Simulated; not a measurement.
# Pt4Gd2Sn2, r2SCAN: a self-consistent calculation at fixed positions

Program: an electronic-structure code (development build), plane waves with its own PAW datasets. The cell is strained, with displaced atoms. It was generated, and needn't be a real material.

## Input

Lengths are in Å, energies in eV and positions fractional. Keys for the starting density, mixing and convergence are left out.

```yaml
crystal:
  lattice:
    - [2.352424, 4.03496, 0.0149]
    - [-2.358612, 4.038533, 0.003749]
    - [0.022311, 0.021541, 9.30764]
  atoms:
    - { symbol: Pt, position: [0.321172, 0.356183, 0.568436] }
    - { symbol: Pt, position: [0.604753, 0.693406, 0.087963] }
    - { symbol: Pt, position: [0.274859, 0.347647, 0.893169] }
    - { symbol: Pt, position: [0.662524, 0.633114, 0.407467] }
    - { symbol: Gd, position: [0.35465, 0.313296, 0.268694] }
    - { symbol: Gd, position: [0.698323, 0.611563, 0.730795] }
    - { symbol: Sn, position: [0.976657, 0.955408, 0.000628] }
    - { symbol: Sn, position: [0.012884, 0.988574, 0.499184] }
kpoints:
  mp_grid: { grid: [5, 5, 2], shift: [0.0, 0.0, 0.0] }
magnetization:
  spin_polarized: false
scf:
  occupations: { method: fermi_dirac }
  lower_state_search: standard
hamiltonian:
  pseudopotentials: { kind: paw }
  xc: r2scan
basis:
  ecutwfc: 500
```

## Result

- Free energy: -80907.6674 eV per cell, -10113.4584 eV per atom (its zero depends on the PAW datasets)
- Energy extrapolated to zero smearing: -80907.4818 eV per cell
- Valence electrons: 136
- k-points at the start of the run: 26
- Spin: not polarised

Electrons near each atom are the smooth valence density's integral over a sphere (radii in Å: Pt 1.40, Gd 1.40, Sn 1.40). The spheres may overlap, only waves up to 11 Å⁻¹ are summed, and the values aren't ionic charges.

| Atom | Electrons |
|---|---|
| Pt 1 | 17.09 |
| Pt 2 | 16.96 |
| Pt 3 | 16.95 |
| Pt 4 | 17.05 |
| Gd 5 | 15.86 |
| Gd 6 | 15.83 |
| Sn 7 | 12.25 |
| Sn 8 | 12.34 |

Long-wave Fourier components of the smooth valence density, as the integral over the cell of the density times exp(-iG·r), in electrons:

| h k l | d, Å | Re | Im |
|---|---|---|---|
| 0 0 1 | 9.307 | -5.86 | -0.73 |
| 0 0 2 | 4.654 | 19.6 | 3.45 |
| 0 1 0 | 4.072 | -25.4 | 0.96 |
| 1 0 0 | 4.066 | -17.9 | -3.13 |
| 1 1 0 | 4.037 | -15.5 | -1.06 |
| 1 0 1 | 3.735 | 3.50 | 9.09 |
| 0 1 -1 | 3.733 | 2.92 | 11.2 |
| 0 1 1 | 3.728 | 9.52 | 0.00 |
| 1 0 -1 | 3.717 | -0.01 | -9.02 |
| 1 1 1 | 3.710 | -3.63 | -2.15 |
| 1 1 -1 | 3.697 | -0.22 | 3.17 |
| 0 0 3 | 3.103 | 0.59 | -1.50 |
| 1 0 2 | 3.072 | 21.3 | 0.57 |
| 0 1 -2 | 3.067 | 9.62 | 9.43 |

This state isn't known to be the ground state. Spin polarisation was switched off, and a magnetic state may lie much lower.
